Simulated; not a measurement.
# CaMgI4, a composed functional: a self-consistent calculation at fixed positions

Program: an electronic-structure code (development build), plane waves with its own PAW datasets. The cell is a crystal's, with a point defect. It was generated, and needn't be a real material.

## Input

Lengths are in Å, energies in eV and positions fractional. Keys for the starting density, mixing and convergence are left out.

```yaml
crystal:
  lattice:
    - [6.426451, 3.709628, -0.004674]
    - [-2.14252, 3.710268, -7.3e-05]
    - [-0.003823, -0.002347, 7.127908]
  atoms:
    - { symbol: Ca, position: [0.030124, 0.980776, 0.001121] }
    - { symbol: Mg, position: [0.533553, 0.520987, 0.99466] }
    - { symbol: I, position: [0.175116, 0.479099, 0.240076] }
    - { symbol: I, position: [0.667106, 0.973133, 0.237597] }
    - { symbol: I, position: [0.278988, 0.967287, 0.749733] }
    - { symbol: I, position: [0.820313, 0.41435, 0.764146] }
kpoints:
  mp_grid: { grid: [3, 4, 3], shift: [0.0, 0.0, 0.0] }
magnetization:
  spin_polarized: false
scf:
  occupations: { method: fermi_dirac }
  lower_state_search: "off"
hamiltonian:
  pseudopotentials: { kind: paw }
  xc: { exchange: { slater: 0.62, pbe: 0.38 }, correlation: pbe }
basis:
  ecutwfc: 420
```

## Result

- Free energy: -33196.7667 eV per cell, -5532.7945 eV per atom (its zero depends on the PAW datasets)
- Energy extrapolated to zero smearing: -33196.7667 eV per cell
- Valence electrons: 88
- k-points at the start of the run: 19
- Spin: not polarised

Electrons near each atom are the smooth valence density's integral over a sphere (radii in Å: Ca 1.40, Mg 1.40, I 1.40). The spheres may overlap, only waves up to 11 Å⁻¹ are summed, and the values aren't ionic charges.

| Atom | Electrons |
|---|---|
| Ca 1 | 8.66 |
| Mg 2 | 8.74 |
| I 3 | 15.13 |
| I 4 | 15.10 |
| I 5 | 15.16 |
| I 6 | 15.13 |

Long-wave Fourier components of the smooth valence density, as its integral over the cell times exp(-iG·r), in electrons:

| h k l | d, Å | Re | Im |
|---|---|---|---|
| 1 0 0 | 7.420 | 2.82 | -1.37 |
| 0 0 1 | 7.128 | 21.2 | 0.26 |
| 1 0 -1 | 5.144 | -0.91 | -2.08 |
| 1 0 1 | 5.137 | 0.58 | 5.32 |
| 0 1 0 | 4.284 | 0.66 | -1.56 |
| 1 -1 0 | 3.711 | -8.59 | 2.10 |
| 2 0 0 | 3.710 | -18.7 | -12.0 |
| 1 1 0 | 3.710 | 0.83 | -7.80 |
| 0 1 -1 | 3.672 | -5.79 | -0.01 |
| 0 1 1 | 3.672 | 2.25 | 2.56 |
| 0 0 2 | 3.564 | -31.9 | -0.83 |
| 2 0 -1 | 3.293 | 41.0 | -0.78 |
| 1 -1 -1 | 3.292 | -25.1 | 4.09 |
| 1 1 -1 | 3.292 | -27.1 | -17.3 |

This state isn't known to be the ground state.
